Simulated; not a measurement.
# AuNiAs4, PBE with spin-orbit coupling: a self-consistent calculation at fixed positions

Program: an electronic-structure code (development build), plane waves with its own PAW datasets. The cell is a crystal's, with a point defect. It was generated, and needn't be a real material.

## Input

Lengths are in Å, energies in eV and positions fractional. Keys for the starting density, mixing and convergence are left out.

```yaml
crystal:
  lattice:
    - [5.415616, -0.05827, 0.080893]
    - [-0.06638, 6.18875, -0.10221]
    - [0.04424, -0.049068, 2.994925]
  atoms:
    - { symbol: Au, position: [0.99758, 0.989002, 0.011682] }
    - { symbol: Ni, position: [0.491901, 0.504833, 0.504708], spin: 2, spin_axis: [0.01477, -0.01638, 0.99976] }
    - { symbol: As, position: [0.166129, 0.362303, 0.005817] }
    - { symbol: As, position: [0.834803, 0.623807, 0.995594] }
    - { symbol: As, position: [0.673748, 0.132503, 0.494477] }
    - { symbol: As, position: [0.316371, 0.869502, 0.488039] }
kpoints:
  mp_grid: { grid: [4, 3, 6], shift: [0.0, 0.0, 0.5] }
magnetization:
  noncollinear: true
  spin_orbit: true
scf:
  occupations: { method: cold, width: 0.2803 }
hamiltonian:
  pseudopotentials: { kind: paw_fr }
  xc: pbe
basis:
  ecutwfc: 420
```

## Result

- Free energy: -38450.4253 eV per cell, -6408.4042 eV per atom (its zero depends on the PAW datasets)
- Energy extrapolated to zero smearing: -38450.4282 eV per cell
- Valence electrons: 97
- k-points at the start of the run: 72
- Spin: spinor wavefunctions, with every site's spin moment under 0.01 μB

Electrons near each atom are the smooth valence density's integral over a sphere (radii in Å: Au 1.40, Ni 1.38, As 1.40). The spheres may overlap, only waves up to 11 Å⁻¹ are summed, and the values aren't ionic charges.

| Atom | Electrons |
|---|---|
| Au 1 | 18.44 |
| Ni 2 | 17.76 |
| As 3 | 14.18 |
| As 4 | 14.22 |
| As 5 | 14.22 |
| As 6 | 14.31 |

Long-wave Fourier components of the smooth valence density, as its integral over the cell times exp(-iG·r), in electrons:

| h k l | d, Å | Re | Im |
|---|---|---|---|
| 0 1 0 | 6.185 | -0.14 | 0.76 |
| 1 0 0 | 5.413 | 1.62 | -0.97 |
| 1 -1 0 | 4.116 | 13.9 | -0.69 |
| 1 1 0 | 4.032 | 15.3 | 0.80 |
| 0 2 0 | 3.093 | 22.5 | 0.70 |
| 0 0 1 | 2.993 | -2.02 | -1.64 |
| 0 1 -1 | 2.729 | -1.81 | 1.70 |
| 1 -2 0 | 2.710 | -35.0 | -1.94 |
| 2 0 0 | 2.707 | 2.60 | 0.96 |
| 1 2 0 | 2.662 | 29.8 | 3.31 |
| 0 1 1 | 2.660 | -2.04 | -1.92 |
| 1 0 1 | 2.652 | 39.5 | 0.26 |
| 1 0 -1 | 2.587 | 40.3 | 1.73 |
| 2 -1 0 | 2.499 | 17.2 | -2.67 |

This state isn't known to be the ground state.
